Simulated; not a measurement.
# PtCoF6, PBE +U: a self-consistent calculation at fixed positions

Program: an electronic-structure code (development build), plane waves with its own PAW datasets. The cell is strained, with displaced atoms. It was generated, and needn't be a real material.

## Input

Lengths are in Å, energies in eV and positions fractional. Keys for the starting density, mixing and convergence are left out.

```yaml
crystal:
  lattice:
    - [4.942105, 0.002555, -0.014414]
    - [-2.46884, 4.211927, -0.001918]
    - [-0.014746, -2.8185, 4.542879]
  atoms:
    - { symbol: Pt, position: [0.005027, 0.012378, 0.001507] }
    - { symbol: Co, position: [0.500315, 0.004525, 0.486344] }
    - { symbol: F, position: [0.256244, 0.902496, 0.777542] }
    - { symbol: F, position: [0.848645, 0.108342, 0.775083] }
    - { symbol: F, position: [0.620897, 0.494887, 0.740765] }
    - { symbol: F, position: [0.781134, 0.143062, 0.248887] }
    - { symbol: F, position: [0.109509, 0.890922, 0.239411] }
    - { symbol: F, position: [0.350901, 0.478222, 0.248109] }
kpoints:
  mp_grid: { grid: [5, 5, 4], shift: [0.0, 0.0, 0.0] }
magnetization:
  spin_polarized: true
scf:
  occupations: { method: tetrahedron }
hamiltonian:
  pseudopotentials: { kind: paw }
  xc: pbe
  hubbard:
    projectors: all-electron-ortho-atomic
    sites: [{ species: Co, l: d, u_eff: 5.45 }]
basis:
  ecutwfc: 420
```

## Result

- Free energy: -22491.6673 eV per cell, -2811.4584 eV per atom (its zero depends on the PAW datasets)
- Valence electrons: 77
- k-points at the start of the run: 51
- Spin: collinear
- Total spin moment of the cell: about 3.0 μB

Electrons near each atom are the smooth valence density's integral over a sphere (radii in Å: Pt 1.40, Co 1.39, F 0.96). The spheres may overlap, only waves up to 11 Å⁻¹ are summed, and the values aren't ionic charges. The spin moments are the program's own, from other spheres that don't overlap.

| Atom | Electrons | Spin moment, μB |
|---|---|---|
| Pt 1 | 18.92 | 0.03 |
| Co 2 | 16.77 | 2.54 |
| F 3 | 6.82 | 0.02 |
| F 4 | 6.89 | 0.02 |
| F 5 | 6.78 | 0.03 |
| F 6 | 6.84 | 0.02 |
| F 7 | 6.86 | 0.03 |
| F 8 | 6.87 | 0.02 |

Eigenvalues of the Hubbard occupation matrices (spin up; spin down):

- Co 2 3d: 0.99 0.99 1.00 1.00 1.00; 0.04 0.08 0.09 0.99 0.99

Long-wave Fourier components of the smooth valence density, as the integral over the cell of the density times exp(-iG·r), in electrons:

| h k l | d, Å | Re | Im |
|---|---|---|---|
| 0 0 1 | 4.537 | 1.74 | -1.48 |
| 1 -1 0 | 4.070 | 0.87 | 0.15 |
| 1 0 0 | 4.061 | 0.33 | -0.09 |
| 0 1 -1 | 4.030 | 2.65 | -0.10 |
| 1 0 -1 | 3.626 | 32.2 | 1.13 |
| 1 -1 1 | 3.607 | 30.5 | 0.81 |
| 0 1 0 | 3.575 | 31.2 | -3.52 |
| 1 -1 -1 | 2.663 | 15.3 | 0.89 |
| 0 1 -2 | 2.653 | 15.8 | -3.74 |
| 1 0 1 | 2.651 | 17.0 | -2.90 |
| 2 -1 0 | 2.471 | 6.24 | -0.49 |
| 1 1 -1 | 2.443 | 8.61 | -1.76 |
| 1 -2 1 | 2.441 | 5.26 | 2.18 |
| 1 0 -2 | 2.302 | -3.70 | 0.74 |

This state isn't known to be the ground state.
